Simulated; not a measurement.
# Se8Hg4Cd4, a composed functional: a self-consistent calculation at fixed positions

Program: an electronic-structure code (development build), plane waves with its own PAW datasets. The cell is a known structure type with other elements put in, at an estimated volume. It was generated, and needn't be a real material.

## Input

Lengths are in Å, energies in eV and positions fractional. Keys for the starting density, mixing and convergence are left out.

```yaml
crystal:
  lattice:
    - [7.205801, 0.0, 0.0]
    - [0.0, 4.125606, 0.0]
    - [0.0, 0.0, 13.780633]
  atoms:
    - { symbol: Se, position: [0.3988, 0.25, 0.2576] }
    - { symbol: Se, position: [0.1012, 0.75, 0.7576] }
    - { symbol: Se, position: [0.8988, 0.25, 0.2424] }
    - { symbol: Se, position: [0.6012, 0.75, 0.7424] }
    - { symbol: Hg, position: [0.1343, 0.75, 0.3576] }
    - { symbol: Hg, position: [0.3657, 0.25, 0.8576] }
    - { symbol: Hg, position: [0.6343, 0.75, 0.1424] }
    - { symbol: Hg, position: [0.8657, 0.25, 0.6424] }
    - { symbol: Se, position: [0.2387, 0.75, 0.025] }
    - { symbol: Se, position: [0.2613, 0.25, 0.525] }
    - { symbol: Se, position: [0.7387, 0.75, 0.475] }
    - { symbol: Se, position: [0.7613, 0.25, 0.975] }
    - { symbol: Cd, position: [0.1226, 0.25, 0.1089] }
    - { symbol: Cd, position: [0.3774, 0.75, 0.6089] }
    - { symbol: Cd, position: [0.6226, 0.25, 0.3911] }
    - { symbol: Cd, position: [0.8774, 0.75, 0.8911] }
kpoints:
  mp_grid: { grid: [3, 4, 2], shift: [0.5, 0.0, 0.0] }
magnetization:
  spin_polarized: false
scf:
  occupations: { method: fermi_dirac, width: 0.1199 }
  lower_state_search: "off"
hamiltonian:
  pseudopotentials: { kind: paw }
  xc: { exchange: r2scan, correlation: pbesol }
basis:
  ecutwfc: 500
```

## Result

- Free energy: -132351.0191 eV per cell, -8271.9387 eV per atom (its zero depends on the PAW datasets)
- Energy extrapolated to zero smearing: -132350.8816 eV per cell
- Valence electrons: 288
- k-points at the start of the run: 12
- Spin: not polarised

Electrons near each atom are the smooth valence density's integral over a sphere (radii in Å: Se 1.40, Hg 1.40, Cd 1.40). The spheres may overlap, only waves up to 11 Å⁻¹ are summed, and the values aren't ionic charges.

| Atom | Electrons |
|---|---|
| Se 1 | 15.02 |
| Se 2 | 15.02 |
| Se 3 | 15.02 |
| Se 4 | 15.02 |
| Hg 5 | 18.32 |
| Hg 6 | 18.32 |
| Hg 7 | 18.32 |
| Hg 8 | 18.32 |
| Se 9 | 15.10 |
| Se 10 | 15.10 |
| Se 11 | 15.10 |
| Se 12 | 15.10 |
| Cd 13 | 18.86 |
| Cd 14 | 18.86 |
| Cd 15 | 18.86 |
| Cd 16 | 18.86 |

Long-wave Fourier components of the smooth valence density, as its integral over the cell times exp(-iG·r), in electrons:

| h k l | d, Å | Re | Im |
|---|---|---|---|
| 0 0 2 | 6.890 | -3.52 | 0.00 |
| 1 0 1 | 6.386 | 16.8 | 0.00 |
| 1 0 -1 | 6.386 | 16.8 | 0.00 |
| 1 0 2 | 4.980 | -11.9 | 0.00 |
| 1 0 -2 | 4.980 | 11.9 | 0.00 |
| 0 1 1 | 3.952 | -35.2 | 0.00 |
| 0 1 -1 | 3.952 | 35.2 | 0.00 |
| 1 0 3 | 3.873 | 12.2 | 0.00 |
| 1 0 -3 | 3.873 | 12.2 | 0.00 |
| 2 0 0 | 3.603 | -38.5 | 0.00 |
| 2 0 1 | 3.486 | -35.8 | 0.00 |
| 2 0 -1 | 3.486 | 35.8 | 0.00 |
| 1 1 1 | 3.465 | -9.19 | 0.00 |
| 1 1 -1 | 3.465 | -9.19 | 0.00 |

This state isn't known to be the ground state.
